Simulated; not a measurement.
# BaPtGe3, a composed functional: a self-consistent calculation at fixed positions

Program: an electronic-structure code (development build), plane waves with its own PAW datasets. The cell matches entry 8102935 of the Crystallography Open Database, at 1.004 times its volume per atom.

## Input

Lengths are in Å, energies in eV and positions fractional. Keys for the starting density, mixing and convergence are left out.

```yaml
crystal:
  lattice:
    - [0.0, 4.569412, 0.0]
    - [4.569412, 0.0, 0.0]
    - [2.284706, 2.284706, -5.123566]
  atoms:
    - { symbol: Ba, position: [0.0, 0.0, 0.0] }
    - { symbol: Pt, position: [0.6479, 0.6479, 0.7042] }
    - { symbol: Ge, position: [0.4004, 0.4004, 0.1992] }
    - { symbol: Ge, position: [0.7537, 0.2537, 0.4926] }
    - { symbol: Ge, position: [0.2537, 0.7537, 0.4926] }
kpoints:
  mp_grid: { grid: [4, 4, 4], shift: [0.0, 0.0, 0.5] }
magnetization:
  spin_polarized: false
scf:
  occupations: { method: fermi_dirac, width: 0.0295 }
  lower_state_search: "off"
hamiltonian:
  pseudopotentials: { kind: paw }
  xc: { exchange: r2scan, correlation: pbe }
basis:
  ecutwfc: 500
```

## Result

- Free energy: -31409.0496 eV per cell, -6281.8099 eV per atom (its zero depends on the PAW datasets)
- Energy extrapolated to zero smearing: -31409.0470 eV per cell
- Valence electrons: 70
- k-points at the start of the run: 11
- Spin: not polarised

Electrons near each atom are the smooth valence density's integral over a sphere (radii in Å: Ba 1.40, Pt 1.40, Ge 1.40). The spheres may overlap, only waves up to 11 Å⁻¹ are summed, and the values aren't ionic charges.

| Atom | Electrons |
|---|---|
| Ba 1 | 7.33 |
| Pt 2 | 17.19 |
| Ge 3 | 13.00 |
| Ge 4 | 12.99 |
| Ge 5 | 12.99 |

Long-wave Fourier components of the smooth valence density, as its integral over the cell times exp(-iG·r), in electrons:

| h k l | d, Å | Re | Im |
|---|---|---|---|
| 0 0 1 | 5.124 | -17.9 | 1.83 |
| 0 1 0 | 4.173 | -12.0 | 4.45 |
| 0 1 1 | 4.173 | -12.0 | -4.45 |
| 1 0 0 | 4.173 | -12.0 | 4.45 |
| 1 0 1 | 4.173 | -12.0 | -4.45 |
| 1 1 1 | 3.231 | 5.35 | 0.00 |
| 1 -1 0 | 3.231 | 5.35 | 0.00 |
| 0 1 2 | 2.736 | 14.9 | 5.33 |
| 0 1 -1 | 2.736 | 14.9 | -5.33 |
| 1 0 2 | 2.736 | 14.9 | 5.33 |
| 1 0 -1 | 2.736 | 14.9 | -5.33 |
| 1 1 0 | 2.733 | 21.0 | -1.64 |
| 1 1 2 | 2.733 | 21.0 | 1.64 |
| 1 -1 1 | 2.733 | 21.0 | 1.64 |

This state isn't known to be the ground state.
